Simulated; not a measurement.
# Sb2Mg2Ba, a composed functional: a self-consistent calculation at fixed positions

Program: an electronic-structure code (development build), plane waves with its own PAW datasets. The cell is a known structure type with other elements put in, then strained and with its atoms displaced. It was generated, and needn't be a real material.

## Input

Lengths are in Å, energies in eV and positions fractional. Keys for the starting density, mixing and convergence are left out.

```yaml
crystal:
  lattice:
    - [2.364985, 4.033474, 0.042995]
    - [-2.3712, 4.037062, 0.026082]
    - [0.028605, 0.067454, 7.866763]
  atoms:
    - { symbol: Sb, position: [0.342155, 0.287508, 0.275204] }
    - { symbol: Sb, position: [0.71027, 0.632553, 0.728092] }
    - { symbol: Mg, position: [0.32388, 0.313908, 0.627669] }
    - { symbol: Mg, position: [0.627705, 0.654554, 0.367073] }
    - { symbol: Ba, position: [0.993052, 0.992564, 0.995327] }
kpoints:
  mp_grid: { grid: [5, 5, 3], shift: [0.0, 0.5, 0.5] }
magnetization:
  spin_polarized: false
scf:
  occupations: { method: fermi_dirac }
  lower_state_search: "off"
hamiltonian:
  pseudopotentials: { kind: paw }
  xc:
    exchange: { pbe: { weight: 1.0, kappa: 1.233, mu: 0.1923 } }
    correlation: lyp
basis:
  ecutwfc: 420
```

## Result

- Free energy: -22694.5559 eV per cell, -4538.9112 eV per atom (its zero depends on the PAW datasets)
- Energy extrapolated to zero smearing: -22694.5556 eV per cell
- Valence electrons: 60
- k-points at the start of the run: 38
- Spin: not polarised

Electrons near each atom are the smooth valence density's integral over a sphere (radii in Å: Sb 1.40, Mg 1.40, Ba 1.40). The spheres may overlap, only waves up to 11 Å⁻¹ are summed, and the values aren't ionic charges.

| Atom | Electrons |
|---|---|
| Sb 1 | 13.37 |
| Sb 2 | 13.36 |
| Mg 3 | 8.99 |
| Mg 4 | 8.97 |
| Ba 5 | 7.39 |

Long-wave Fourier components of the smooth valence density, as its integral over the cell times exp(-iG·r), in electrons:

| h k l | d, Å | Re | Im |
|---|---|---|---|
| 0 0 1 | 7.866 | -8.51 | 0.08 |
| 0 1 0 | 4.088 | -12.4 | -3.13 |
| 1 0 0 | 4.082 | -12.7 | 0.34 |
| 1 1 0 | 4.035 | -15.2 | -2.43 |
| 0 0 2 | 3.933 | -16.8 | 0.70 |
| 1 0 1 | 3.645 | 2.25 | 5.95 |
| 0 1 1 | 3.631 | 3.09 | -1.92 |
| 0 1 -1 | 3.623 | 18.7 | 4.77 |
| 1 1 1 | 3.615 | 17.2 | 0.46 |
| 1 0 -1 | 3.601 | 21.2 | -3.43 |
| 1 1 -1 | 3.565 | 4.69 | 2.28 |
| 1 0 2 | 2.853 | 3.46 | -3.74 |
| 1 1 2 | 2.841 | 21.6 | 4.47 |
| 0 1 2 | 2.837 | 3.15 | 1.53 |

This state isn't known to be the ground state.
